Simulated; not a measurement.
# Cu2O4Ga2, PBEsol: a self-consistent calculation at fixed positions

Program: an electronic-structure code (development build), plane waves with its own PAW datasets. The cell is disordered. It was generated, and needn't be a real material.

## Input

Lengths are in Å, energies in eV and positions fractional. Keys for the starting density, mixing and convergence are left out.

```yaml
crystal:
  lattice:
    - [4.930535, 0.146897, -0.224062]
    - [0.893797, 4.398623, 0.42852]
    - [-0.334134, 0.637154, 4.378972]
  atoms:
    - { symbol: Cu, position: [0.150139, 0.132125, 0.183039], spin: 1.0 }
    - { symbol: Cu, position: [0.879317, 0.672056, 0.29854], spin: 1.0 }
    - { symbol: O, position: [0.352134, 0.488692, 0.336222], spin: 0.0 }
    - { symbol: O, position: [0.834271, 0.222448, 0.604019], spin: 0.0 }
    - { symbol: O, position: [0.662132, 0.297534, 0.204168], spin: 0.0 }
    - { symbol: O, position: [0.535818, 0.073043, 0.953468], spin: 0.0 }
    - { symbol: Ga, position: [0.623037, 0.649235, 0.767124], spin: 0.0 }
    - { symbol: Ga, position: [0.113389, 0.757569, 0.811816], spin: 0.0 }
kpoints:
  mp_grid: { grid: [4, 4, 4], shift: [0.5, 0.0, 0.5] }
magnetization:
  spin_polarized: true
scf:
  occupations: { method: fermi_dirac }
hamiltonian:
  pseudopotentials: { kind: paw }
  xc: pbesol
basis:
  ecutwfc: 420
```

## Result

- Free energy: -22894.7686 eV per cell, -2861.8461 eV per atom (its zero depends on the PAW datasets)
- Energy extrapolated to zero smearing: -22894.7051 eV per cell
- Valence electrons: 88
- k-points at the start of the run: 32
- Spin: collinear, with every site's spin moment under 0.01 μB

Electrons near each atom are the smooth valence density's integral over a sphere (radii in Å: Cu 1.40, O 0.95, Ga 1.40). The spheres may overlap, only waves up to 11 Å⁻¹ are summed, and the values aren't ionic charges.

| Atom | Electrons |
|---|---|
| Cu 1 | 18.25 |
| Cu 2 | 18.55 |
| O 3 | 5.38 |
| O 4 | 5.43 |
| O 5 | 5.39 |
| O 6 | 5.40 |
| Ga 7 | 12.05 |
| Ga 8 | 12.04 |

Long-wave Fourier components of the smooth valence density, as the integral over the cell of the density times exp(-iG·r), in electrons:

| h k l | d, Å | Re | Im |
|---|---|---|---|
| 1 0 0 | 4.741 | 14.2 | 4.33 |
| 0 0 1 | 4.265 | 6.49 | -14.9 |
| 0 1 0 | 4.253 | -3.44 | 8.85 |
| 1 1 0 | 3.666 | -4.61 | -6.31 |
| 1 0 -1 | 3.484 | 1.25 | 5.09 |
| 0 1 1 | 3.484 | -3.70 | -4.34 |
| 1 0 1 | 2.929 | -6.90 | -21.8 |
| 1 1 1 | 2.904 | -2.82 | 12.1 |
| 1 -1 0 | 2.827 | 13.7 | -18.8 |
| 1 -1 -1 | 2.720 | 10.8 | 10.9 |
| 0 1 -1 | 2.691 | 23.2 | -2.31 |
| 1 1 -1 | 2.671 | 0.46 | -18.4 |
| 2 0 0 | 2.371 | -3.07 | -12.9 |
| 2 1 0 | 2.341 | -5.69 | -6.61 |

This state isn't known to be the ground state.
